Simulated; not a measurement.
# IrCa11O12, PBEsol +U: a self-consistent calculation at fixed positions

Program: an electronic-structure code (development build), plane waves with its own PAW datasets. The cell is a crystal's, with a point defect. It was generated, and needn't be a real material.

## Input

Lengths are in Å, energies in eV and positions fractional. Keys for the starting density, mixing and convergence are left out.

```yaml
crystal:
  lattice:
    - [0.0, 4.77981959, 4.77981959]
    - [4.77981959, 0.0, 4.77981959]
    - [7.16972938, 7.16972938, 0.0]
  atoms:
    - { symbol: Ir, position: [0.0, 0.0, 0.0], spin: 4.0 }
    - { symbol: Ca, position: [0.0, 0.0, 0.333333333] }
    - { symbol: Ca, position: [0.0, 0.0, 0.666666667] }
    - { symbol: Ca, position: [0.0, 0.5, 0.0] }
    - { symbol: Ca, position: [0.0, 0.5, 0.333333333] }
    - { symbol: Ca, position: [0.0, 0.5, 0.666666667] }
    - { symbol: Ca, position: [0.5, 0.0, 0.0] }
    - { symbol: Ca, position: [0.5, 0.0, 0.333333333] }
    - { symbol: Ca, position: [0.5, 0.0, 0.666666667] }
    - { symbol: Ca, position: [0.5, 0.5, 0.0] }
    - { symbol: Ca, position: [0.5, 0.5, 0.333333333] }
    - { symbol: Ca, position: [0.5, 0.5, 0.666666667] }
    - { symbol: O, position: [0.25, 0.25, 0.166666667] }
    - { symbol: O, position: [0.25, 0.25, 0.5] }
    - { symbol: O, position: [0.251343272, 0.251343272, 0.832437819] }
    - { symbol: O, position: [0.251343272, 0.748656728, 0.167562181] }
    - { symbol: O, position: [0.25, 0.75, 0.5] }
    - { symbol: O, position: [0.251343272, 0.748656728, 0.832437819] }
    - { symbol: O, position: [0.748656728, 0.251343272, 0.167562181] }
    - { symbol: O, position: [0.75, 0.25, 0.5] }
    - { symbol: O, position: [0.748656728, 0.251343272, 0.832437819] }
    - { symbol: O, position: [0.748656728, 0.748656728, 0.167562181] }
    - { symbol: O, position: [0.75, 0.75, 0.5] }
    - { symbol: O, position: [0.75, 0.75, 0.833333333] }
kpoints:
  mp_grid: { grid: [3, 3, 2], shift: [0.5, 0.5, 0.5] }
magnetization:
  spin_polarized: true
scf:
  occupations: { method: gaussian, width: 0.0119 }
hamiltonian:
  pseudopotentials: { kind: paw }
  xc: pbesol
  hubbard:
    projectors: all-electron-ortho-atomic
    sites: [{ species: Ir, l: d, u_eff: 4.28 }]
basis:
  ecutwfc: 420
total_charge: 1
```

## Result

- Free energy: -38302.6619 eV per cell, -1595.9442 eV per atom (its zero depends on the PAW datasets)
- Energy extrapolated to zero smearing: -38302.6619 eV per cell
- Valence electrons: 198
- k-points at the start of the run: 6
- Spin: collinear, with every site's spin moment under 0.01 μB

Electrons near each atom are the smooth valence density's integral over a sphere (radii in Å: Ir 1.40, Ca 1.40, O 0.95). The spheres may overlap, only waves up to 11 Å⁻¹ are summed, and the values aren't ionic charges.

| Atom | Electrons |
|---|---|
| Ir 1 | 15.34 |
| Ca 2 | 8.67 |
| Ca 3 | 8.67 |
| Ca 4 | 8.67 |
| Ca 5 | 8.67 |
| Ca 6 | 8.67 |
| Ca 7 | 8.67 |
| Ca 8 | 8.67 |
| Ca 9 | 8.67 |
| Ca 10 | 8.66 |
| Ca 11 | 8.65 |
| Ca 12 | 8.65 |
| O 13 | 5.64 |
| O 14 | 5.64 |
| O 15 | 5.59 |
| O 16 | 5.59 |
| O 17 | 5.64 |
| O 18 | 5.59 |
| O 19 | 5.59 |
| O 20 | 5.64 |
| O 21 | 5.59 |
| O 22 | 5.59 |
| O 23 | 5.64 |
| O 24 | 5.64 |

Eigenvalues of the Hubbard occupation matrices (spin up; spin down):

- Ir 1 5d: 0.39 0.39 0.99 0.99 0.99; 0.39 0.39 0.99 0.99 0.99

Long-wave Fourier components of the smooth valence density, as its integral over the cell times exp(-iG·r), in electrons:

| h k l | d, Å | Re | Im |
|---|---|---|---|
| 0 0 1 | 8.279 | 6.32 | 0.00 |
| 1 1 1 | 5.854 | 5.96 | 0.00 |
| 0 1 0 | 5.519 | 5.87 | 0.00 |
| 1 0 0 | 5.519 | 5.87 | 0.00 |
| 0 1 1 | 5.519 | 5.85 | 0.00 |
| 1 0 1 | 5.519 | 5.85 | 0.00 |
| 1 1 0 | 4.780 | 5.54 | 0.00 |
| 1 1 2 | 4.780 | 5.64 | 0.00 |
| 0 0 2 | 4.139 | 5.36 | 0.00 |
| 0 1 -1 | 4.016 | 5.26 | 0.00 |
| 1 0 -1 | 4.016 | 5.26 | 0.00 |
| 0 1 2 | 4.016 | 5.14 | 0.00 |
| 1 0 2 | 4.016 | 5.14 | 0.00 |
| 1 -1 0 | 3.380 | 4.74 | 0.00 |

This state isn't known to be the ground state.
